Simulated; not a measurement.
# Lu2O5Se2Sr, a composed functional: a self-consistent calculation at fixed positions

Program: an electronic-structure code (development build), plane waves with its own PAW datasets. The cell is a stack of two films. It was generated, and needn't be a real material.

## Input

Lengths are in Å, energies in eV and positions fractional. Keys for the starting density, mixing and convergence are left out.

```yaml
crystal:
  lattice:
    - [6.167345, -0.010175, -0.018296]
    - [-0.006411, 3.870438, -0.027588]
    - [-0.02324, -0.055615, 7.678273]
  atoms:
    - { symbol: Lu, position: [0.484346, 0.003181, 0.426153] }
    - { symbol: Lu, position: [0.078416, 0.493963, 0.138313] }
    - { symbol: O, position: [0.257868, 0.973858, 0.155857] }
    - { symbol: O, position: [0.30772, 0.473176, 0.46156] }
    - { symbol: Se, position: [0.917262, 0.968218, 0.449728] }
    - { symbol: Se, position: [0.625254, 0.485398, 0.160763] }
    - { symbol: O, position: [0.09047, 0.877723, 0.852324] }
    - { symbol: O, position: [0.557716, 0.915321, 0.865016] }
    - { symbol: O, position: [0.313269, 0.378474, 0.704675] }
    - { symbol: Sr, position: [0.828269, 0.412929, 0.736986] }
kpoints:
  mp_grid: { grid: [3, 5, 3], shift: [0.5, 0.5, 0.5] }
magnetization:
  spin_polarized: false
scf:
  occupations: { method: fermi_dirac }
  lower_state_search: "off"
hamiltonian:
  pseudopotentials: { kind: paw }
  xc: { exchange: { rpbe: 0.75, slater: 0.25 }, correlation: pbe }
basis:
  ecutwfc: 420
```

## Result

- Free energy: -46536.6348 eV per cell, -4653.6635 eV per atom (its zero depends on the PAW datasets)
- Energy extrapolated to zero smearing: -46536.4602 eV per cell
- Valence electrons: 122
- k-points at the start of the run: 23
- Spin: not polarised

Electrons near each atom are the smooth valence density's integral over a sphere (radii in Å: Lu 1.40, O 0.95, Se 1.40, Sr 1.40). The spheres may overlap, only waves up to 11 Å⁻¹ are summed, and the values aren't ionic charges.

| Atom | Electrons |
|---|---|
| Lu 1 | 22.91 |
| Lu 2 | 22.77 |
| O 3 | 5.56 |
| O 4 | 5.50 |
| Se 5 | 15.00 |
| Se 6 | 14.82 |
| O 7 | 5.33 |
| O 8 | 5.25 |
| O 9 | 5.19 |
| Sr 10 | 8.06 |

Long-wave Fourier components of the smooth valence density, as its integral over the cell times exp(-iG·r), in electrons:

| h k l | d, Å | Re | Im |
|---|---|---|---|
| 0 0 1 | 7.678 | -9.36 | -28.4 |
| 1 0 0 | 6.167 | -1.41 | -5.52 |
| 1 0 -1 | 4.822 | 20.0 | -5.23 |
| 1 0 1 | 4.794 | 11.1 | -2.10 |
| 0 1 0 | 3.870 | -0.50 | -0.15 |
| 0 0 2 | 3.839 | 3.30 | -3.43 |
| 0 1 -1 | 3.476 | -33.2 | -4.19 |
| 0 1 1 | 3.436 | -31.2 | 10.4 |
| 1 -1 0 | 3.283 | -15.9 | -0.62 |
| 1 1 0 | 3.273 | -16.5 | 5.89 |
| 1 0 -2 | 3.268 | 1.53 | 16.5 |
| 1 0 2 | 3.250 | -10.8 | -18.3 |
| 2 0 0 | 3.084 | 23.7 | -9.01 |
| 1 -1 1 | 3.029 | -6.74 | 1.51 |

This state isn't known to be the ground state.
